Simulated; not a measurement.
# Ti2Sb2, PBEsol +U: a self-consistent calculation at fixed positions

Program: an electronic-structure code (development build), plane waves with its own PAW datasets. The cell is a known structure type with other elements put in, at an estimated volume. It was generated, and needn't be a real material.

## Input

Lengths are in Å, energies in eV and positions fractional. Keys for the starting density, mixing and convergence are left out.

```yaml
crystal:
  lattice:
    - [5.69773705, 2.84886853, 2.84886853]
    - [2.84886853, 5.69773705, 2.84886853]
    - [2.84886853, 2.84886853, 5.69773705]
  atoms:
    - { symbol: Ti, position: [0.0, 0.0, 0.0], spin: 1.0 }
    - { symbol: Ti, position: [0.5, 0.5, 0.5], spin: -1.0 }
    - { symbol: Sb, position: [0.25, 0.25, 0.25] }
    - { symbol: Sb, position: [0.75, 0.75, 0.75] }
kpoints:
  mp_grid: { grid: [5, 5, 5], shift: [0.5, 0.5, 0.5] }
magnetization:
  spin_polarized: true
scf:
  occupations: { method: gaussian, width: 0.0174 }
hamiltonian:
  pseudopotentials: { kind: paw }
  xc: pbesol
  hubbard:
    projectors: all-electron-ortho-atomic
    sites: [{ species: Ti, l: d, u_eff: 6.46 }]
basis:
  ecutwfc: 420
```

## Result

- Free energy: -17756.3334 eV per cell, -4439.0833 eV per atom (its zero depends on the PAW datasets)
- Energy extrapolated to zero smearing: -17756.3333 eV per cell
- Valence electrons: 54
- k-points at the start of the run: 63 (the crystal's symmetry wasn't imposed)
- Spin: collinear
- Total spin moment of the cell: about -0.7 μB

Electrons near each atom are the smooth valence density's integral over a sphere (radii in Å: Ti 1.40, Sb 1.40). The spheres may overlap, only waves up to 11 Å⁻¹ are summed, and the values aren't ionic charges. The spin moments are the program's own, from other spheres that don't overlap.

| Atom | Electrons | Spin moment, μB |
|---|---|---|
| Ti 1 | 10.65 | 1.45 |
| Ti 2 | 10.72 | -1.76 |
| Sb 3 | 13.38 | -0.07 |
| Sb 4 | 13.38 | -0.07 |

Long-wave Fourier components of the smooth valence density, as the integral over the cell of the density times exp(-iG·r), in electrons:

| h k l | d, Å | Re | Im |
|---|---|---|---|
| 1 1 1 | 6.579 | -0.03 | 0.00 |
| 0 0 1 | 3.436 | -0.04 | 0.00 |
| 0 1 0 | 3.436 | -0.08 | 0.00 |
| 1 0 0 | 3.436 | -0.08 | 0.00 |
| 2 2 2 | 3.290 | -3.70 | 0.00 |
| 0 1 1 | 3.290 | -3.72 | 0.00 |
| 1 0 1 | 3.290 | -3.71 | 0.00 |
| 1 1 0 | 3.290 | -3.63 | 0.00 |
| 1 1 2 | 2.849 | 31.0 | 0.00 |
| 1 2 1 | 2.849 | 30.9 | 0.00 |
| 2 1 1 | 2.849 | 30.9 | 0.00 |
| 2 2 1 | 2.614 | -0.14 | 0.00 |
| 3 3 3 | 2.193 | -0.09 | 0.00 |
| 2 2 3 | 2.193 | 0.17 | 0.00 |

This state isn't known to be the ground state.
